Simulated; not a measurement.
# Te2Th2O2, r2SCAN: a self-consistent calculation at fixed positions

Program: an electronic-structure code (development build), plane waves with its own PAW datasets. The cell is strained, with displaced atoms. It was generated, and needn't be a real material.

## Input

Lengths are in Å, energies in eV and positions fractional. Keys for the starting density, mixing and convergence are left out.

```yaml
crystal:
  lattice:
    - [4.082785, -0.028154, -0.02077]
    - [-0.028154, 4.079234, -0.067965]
    - [-0.038029, -0.124439, 7.424095]
  atoms:
    - { symbol: Te, position: [0.252229, 0.300341, 0.615955] }
    - { symbol: Te, position: [0.725103, 0.762645, 0.351481] }
    - { symbol: Th, position: [0.186736, 0.231881, 0.132318] }
    - { symbol: Th, position: [0.736037, 0.708892, 0.804371] }
    - { symbol: O, position: [0.772161, 0.299518, 0.979569] }
    - { symbol: O, position: [0.192074, 0.773108, 0.990296] }
kpoints:
  mp_grid: { grid: [5, 5, 3], shift: [0.5, 0.0, 0.5] }
magnetization:
  spin_polarized: false
scf:
  occupations: { method: fermi_dirac }
  lower_state_search: "off"
hamiltonian:
  pseudopotentials: { kind: paw }
  xc: r2scan
basis:
  ecutwfc: 500
```

## Result

- Free energy: -41626.2420 eV per cell, -6937.7070 eV per atom (its zero depends on the PAW datasets)
- Energy extrapolated to zero smearing: -41626.2417 eV per cell
- Valence electrons: 68
- k-points at the start of the run: 38
- Spin: not polarised

Electrons near each atom are the smooth valence density's integral over a sphere (radii in Å: Te 1.40, Th 1.40, O 0.95). The spheres may overlap, only waves up to 11 Å⁻¹ are summed, and the values aren't ionic charges.

| Atom | Electrons |
|---|---|
| Te 1 | 14.38 |
| Te 2 | 14.31 |
| Th 3 | 8.82 |
| Th 4 | 8.69 |
| O 5 | 5.91 |
| O 6 | 5.85 |

Long-wave Fourier components of the smooth valence density, as its integral over the cell times exp(-iG·r), in electrons:

| h k l | d, Å | Re | Im |
|---|---|---|---|
| 0 0 1 | 7.421 | 1.68 | 1.01 |
| 1 0 0 | 4.082 | 2.49 | 0.59 |
| 0 1 0 | 4.077 | -4.48 | 0.59 |
| 0 0 2 | 3.710 | 2.89 | -0.58 |
| 0 1 -1 | 3.625 | -6.16 | 4.52 |
| 1 0 -1 | 3.593 | -2.28 | 0.89 |
| 1 0 1 | 3.561 | 11.9 | -0.07 |
| 0 1 1 | 3.524 | 8.54 | -5.11 |
| 1 -1 0 | 2.905 | 16.4 | 2.33 |
| 1 1 0 | 2.865 | -15.6 | -1.63 |
| 0 1 -2 | 2.791 | 21.1 | -7.67 |
| 1 0 -2 | 2.760 | 25.2 | -3.34 |
| 1 0 2 | 2.731 | -19.6 | -7.69 |
| 1 -1 1 | 2.720 | -14.6 | -6.81 |

This state isn't known to be the ground state.
